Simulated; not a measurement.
# Tl2BeSnS4, a composed functional: a self-consistent calculation at fixed positions

Program: an electronic-structure code (development build), plane waves with its own PAW datasets. The cell is a known structure type with other elements put in, at an estimated volume. It was generated, and needn't be a real material.

## Input

Lengths are in Å, energies in eV and positions fractional. Keys for the starting density, mixing and convergence are left out.

```yaml
crystal:
  lattice:
    - [-3.725957, 3.725957, 3.175738]
    - [3.725957, -3.725957, 3.175738]
    - [3.725957, 3.725957, -3.175738]
  atoms:
    - { symbol: Tl, position: [0.5, 0.0, 0.5] }
    - { symbol: Tl, position: [0.0, 0.5, 0.5] }
    - { symbol: Be, position: [0.5, 0.5, 0.0] }
    - { symbol: Sn, position: [0.0, 0.0, 0.0] }
    - { symbol: S, position: [0.42321, 0.42321, 0.36514] }
    - { symbol: S, position: [0.57679, 0.94193, 0.0] }
    - { symbol: S, position: [0.05807, 0.05807, 0.63486] }
    - { symbol: S, position: [0.94193, 0.57679, 0.0] }
kpoints:
  mp_grid: { grid: [4, 4, 4], shift: [0.5, 0.5, 0.5] }
magnetization:
  spin_polarized: false
scf:
  occupations: { method: fermi_dirac }
  lower_state_search: "off"
hamiltonian:
  pseudopotentials: { kind: paw }
  xc:
    exchange: { pbe: { weight: 1.0, kappa: 1.039, mu: 0.1282 } }
    correlation: pbe
basis:
  ecutwfc: 420
```

## Result

- Free energy: -32154.5523 eV per cell, -4019.3190 eV per atom (its zero depends on the PAW datasets)
- Energy extrapolated to zero smearing: -32154.5483 eV per cell
- Valence electrons: 66
- k-points at the start of the run: 11
- Spin: not polarised

Electrons near each atom are the smooth valence density's integral over a sphere (radii in Å: Tl 1.40, Be 1.31, Sn 1.40, S 1.32). The spheres may overlap, only waves up to 11 Å⁻¹ are summed, and the values aren't ionic charges.

| Atom | Electrons |
|---|---|
| Tl 1 | 11.22 |
| Tl 2 | 11.22 |
| Be 3 | 1.23 |
| Sn 4 | 12.32 |
| S 5 | 5.22 |
| S 6 | 5.22 |
| S 7 | 5.22 |
| S 8 | 5.22 |

Long-wave Fourier components of the smooth valence density, as its integral over the cell times exp(-iG·r), in electrons:

| h k l | d, Å | Re | Im |
|---|---|---|---|
| 0 0 1 | 5.269 | -5.04 | 0.00 |
| 1 -1 0 | 5.269 | -5.04 | 0.00 |
| 0 1 -1 | 4.834 | 10.2 | 0.00 |
| 1 0 0 | 4.834 | 10.2 | 0.00 |
| 1 0 -1 | 4.834 | 10.2 | 0.00 |
| 0 1 0 | 4.834 | 10.2 | 0.00 |
| 1 -1 1 | 3.726 | 17.7 | 0.00 |
| 1 -1 -1 | 3.726 | 17.7 | 0.00 |
| 1 1 -1 | 3.176 | 12.0 | 0.00 |
| 0 1 -2 | 2.951 | 7.45 | 6.99 |
| 1 0 1 | 2.951 | 7.45 | 6.99 |
| 2 -1 0 | 2.951 | 7.45 | -6.99 |
| 0 1 1 | 2.951 | 7.45 | 6.99 |
| 1 0 -2 | 2.951 | 7.45 | 6.99 |

This state isn't known to be the ground state.
